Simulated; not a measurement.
# Yb3Te2SeIn3, PBE: a self-consistent calculation at fixed positions

Program: an electronic-structure code (development build), plane waves with its own PAW datasets. The cell is a crystal's, with a point defect. It was generated, and needn't be a real material.

## Input

Lengths are in Å, energies in eV and positions fractional. Keys for the starting density, mixing and convergence are left out.

```yaml
crystal:
  lattice:
    - [4.06519, 7.416067, 0.371195]
    - [-3.954605, 7.352221, 0.224093]
    - [0.076852, 0.179556, 4.226165]
  atoms:
    - { symbol: Yb, position: [0.421628, 0.596707, 0.521563] }
    - { symbol: Yb, position: [0.56507, 0.018024, 0.46931] }
    - { symbol: Yb, position: [0.038145, 0.379903, 0.502007] }
    - { symbol: Te, position: [0.034119, 0.021212, 0.511668] }
    - { symbol: Se, position: [0.368356, 0.315673, 0.979756] }
    - { symbol: Te, position: [0.636913, 0.672149, 0.066857] }
    - { symbol: In, position: [0.759915, 0.242387, 0.993383] }
    - { symbol: In, position: [0.23965, 0.025106, 0.002099] }
    - { symbol: In, position: [0.022142, 0.721425, 0.993915] }
kpoints:
  mp_grid: { grid: [3, 3, 4], shift: [0.0, 0.0, 0.5] }
magnetization:
  spin_polarized: false
scf:
  occupations: { method: fermi_dirac }
  lower_state_search: "off"
hamiltonian:
  pseudopotentials: { kind: paw }
  xc: pbe
basis:
  ecutwfc: 420
```

## Result

- Free energy: -77611.6125 eV per cell, -8623.5125 eV per atom (its zero depends on the PAW datasets)
- Energy extrapolated to zero smearing: -77611.4697 eV per cell
- Valence electrons: 159
- k-points at the start of the run: 18
- Spin: not polarised

Electrons near each atom are the smooth valence density's integral over a sphere (radii in Å: Yb 1.40, Te 1.40, Se 1.40, In 1.40). The spheres may overlap, only waves up to 11 Å⁻¹ are summed, and the values aren't ionic charges.

| Atom | Electrons |
|---|---|
| Yb 1 | 22.05 |
| Yb 2 | 21.98 |
| Yb 3 | 22.01 |
| Te 4 | 14.28 |
| Se 5 | 15.01 |
| Te 6 | 14.20 |
| In 7 | 11.49 |
| In 8 | 11.62 |
| In 9 | 11.37 |

Long-wave Fourier components of the smooth valence density, as its integral over the cell times exp(-iG·r), in electrons:

| h k l | d, Å | Re | Im |
|---|---|---|---|
| 1 1 0 | 7.364 | -4.02 | -7.28 |
| 1 0 0 | 7.080 | -10.7 | -11.6 |
| 0 1 0 | 7.002 | -0.82 | -9.78 |
| 0 0 1 | 4.213 | -16.6 | -2.59 |
| 2 1 0 | 4.211 | 0.64 | -14.9 |
| 1 2 0 | 4.162 | -0.47 | 17.6 |
| 1 -1 0 | 4.008 | 4.89 | 18.8 |
| 1 1 1 | 3.794 | -1.54 | 15.2 |
| 1 0 1 | 3.739 | 5.95 | 9.97 |
| 2 2 0 | 3.682 | 19.7 | -12.2 |
| 0 1 1 | 3.623 | 1.35 | -1.72 |
| 0 1 -1 | 3.598 | -6.34 | 5.31 |
| 2 0 0 | 3.540 | 36.4 | -11.9 |
| 1 1 -1 | 3.534 | 5.74 | 0.23 |

This state isn't known to be the ground state.
